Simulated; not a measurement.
# Ge4La4, PBE: a self-consistent calculation at fixed positions

Program: an electronic-structure code (development build), plane waves with its own PAW datasets. The cell matches entry 7222537 of the Crystallography Open Database, at 1.002 times its volume per atom.

## Input

Lengths are in Å, energies in eV and positions fractional. Keys for the starting density, mixing and convergence are left out.

```yaml
crystal:
  lattice:
    - [4.562469, 0.0, 0.0]
    - [2.281234, -6.888237, 0.0]
    - [0.0, 0.0, -6.750132]
  atoms:
    - { symbol: Ge, position: [0.40206, 0.19588, 0.44428] }
    - { symbol: Ge, position: [0.59794, 0.80412, 0.94428] }
    - { symbol: Ge, position: [0.59794, 0.80412, 0.55572] }
    - { symbol: Ge, position: [0.40206, 0.19588, 0.05572] }
    - { symbol: La, position: [0.04827, 0.90346, 0.25] }
    - { symbol: La, position: [0.95173, 0.09654, 0.75] }
    - { symbol: La, position: [0.22565, 0.5487, 0.75] }
    - { symbol: La, position: [0.77435, 0.4513, 0.25] }
kpoints:
  mp_grid: { grid: [4, 3, 3], shift: [0.5, 0.0, 0.0] }
magnetization:
  spin_polarized: false
scf:
  occupations: { method: fermi_dirac }
  lower_state_search: "off"
hamiltonian:
  pseudopotentials: { kind: paw }
  xc: pbe
basis:
  ecutwfc: 420
```

## Result

- Free energy: -42187.2062 eV per cell, -5273.4008 eV per atom (its zero depends on the PAW datasets)
- Energy extrapolated to zero smearing: -42187.1162 eV per cell
- Valence electrons: 100
- k-points at the start of the run: 12
- Spin: not polarised

Electrons near each atom are the smooth valence density's integral over a sphere (radii in Å: Ge 1.40, La 1.40). The spheres may overlap, only waves up to 11 Å⁻¹ are summed, and the values aren't ionic charges.

| Atom | Electrons |
|---|---|
| Ge 1 | 13.00 |
| Ge 2 | 13.00 |
| Ge 3 | 13.00 |
| Ge 4 | 13.00 |
| La 5 | 8.27 |
| La 6 | 8.27 |
| La 7 | 8.27 |
| La 8 | 8.27 |

Long-wave Fourier components of the smooth valence density, as its integral over the cell times exp(-iG·r), in electrons:

| h k l | d, Å | Re | Im |
|---|---|---|---|
| 0 1 0 | 6.888 | 14.9 | 0.00 |
| 0 1 1 | 4.821 | -11.6 | 0.00 |
| 0 1 -1 | 4.821 | 11.6 | 0.00 |
| 1 0 0 | 4.331 | -23.2 | 0.00 |
| 1 1 0 | 4.331 | -23.2 | 0.00 |
| 1 0 1 | 3.645 | -1.09 | 0.00 |
| 1 0 -1 | 3.645 | 1.09 | 0.00 |
| 1 1 1 | 3.645 | 1.09 | 0.00 |
| 1 1 -1 | 3.645 | -1.09 | 0.00 |
| 0 2 0 | 3.444 | -21.1 | 0.00 |
| 0 0 2 | 3.375 | 12.7 | 0.00 |
| 1 2 0 | 3.237 | 12.7 | 0.00 |
| 1 -1 0 | 3.237 | 12.7 | 0.00 |
| 0 2 1 | 3.068 | 4.15 | 0.00 |

This state isn't known to be the ground state.
